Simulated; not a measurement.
# Sb2I2Te2, PBE: a self-consistent calculation at fixed positions

Program: an electronic-structure code (development build), plane waves with its own PAW datasets. The cell is a crystal's, with a point defect. It was generated, and needn't be a real material.

## Input

Lengths are in Å, energies in eV and positions fractional. Keys for the starting density, mixing and convergence are left out.

```yaml
crystal:
  lattice:
    - [7.599694, -0.016695, 0.151864]
    - [0.476439, 5.958476, 4.033672]
    - [-1.101671, -1.015852, 4.00745]
  atoms:
    - { symbol: Sb, position: [0.724319, 0.512331, 0.567115] }
    - { symbol: I, position: [0.274404, 0.457313, 0.410715] }
    - { symbol: Te, position: [0.131066, 0.235792, 0.973997] }
    - { symbol: Te, position: [0.902889, 0.749271, 0.070382] }
    - { symbol: I, position: [0.652074, 0.171809, 0.241644] }
    - { symbol: Sb, position: [0.396774, 0.769742, 0.830356] }
kpoints:
  mp_grid: { grid: [3, 3, 5], shift: [0.5, 0.0, 0.0] }
magnetization:
  spin_polarized: false
scf:
  occupations: { method: cold, width: 0.0137 }
  lower_state_search: "off"
hamiltonian:
  pseudopotentials: { kind: paw }
  xc: pbe
basis:
  ecutwfc: 420
```

## Result

- Free energy: -41952.5779 eV per cell, -6992.0963 eV per atom (its zero depends on the PAW datasets)
- Energy extrapolated to zero smearing: -41952.5779 eV per cell
- Valence electrons: 96
- k-points at the start of the run: 23
- Spin: not polarised

Electrons near each atom are the smooth valence density's integral over a sphere (radii in Å: Sb 1.40, I 1.40, Te 1.40). The spheres may overlap, only waves up to 11 Å⁻¹ are summed, and the values aren't ionic charges.

| Atom | Electrons |
|---|---|
| Sb 1 | 12.81 |
| I 2 | 14.99 |
| Te 3 | 13.99 |
| Te 4 | 13.94 |
| I 5 | 15.03 |
| Sb 6 | 12.83 |

Long-wave Fourier components of the smooth valence density, as its integral over the cell times exp(-iG·r), in electrons:

| h k l | d, Å | Re | Im |
|---|---|---|---|
| 1 0 0 | 7.285 | -2.51 | 0.29 |
| 0 1 0 | 6.764 | -17.6 | -3.20 |
| 1 1 0 | 5.413 | -4.52 | 4.72 |
| 1 -1 0 | 4.599 | 3.65 | 4.88 |
| 0 1 1 | 4.028 | 6.14 | 3.04 |
| 1 0 -1 | 3.925 | 5.59 | -1.53 |
| 0 0 1 | 3.909 | 7.36 | -8.10 |
| 1 -1 -1 | 3.844 | 7.14 | -0.73 |
| 2 0 0 | 3.643 | -18.9 | -1.47 |
| 2 1 0 | 3.449 | -19.9 | 7.38 |
| 0 2 0 | 3.382 | -16.9 | -4.77 |
| 1 2 0 | 3.277 | 7.37 | 3.57 |
| 1 1 1 | 3.274 | 22.0 | -2.33 |
| 0 2 1 | 3.138 | -45.6 | -4.77 |

This state isn't known to be the ground state.
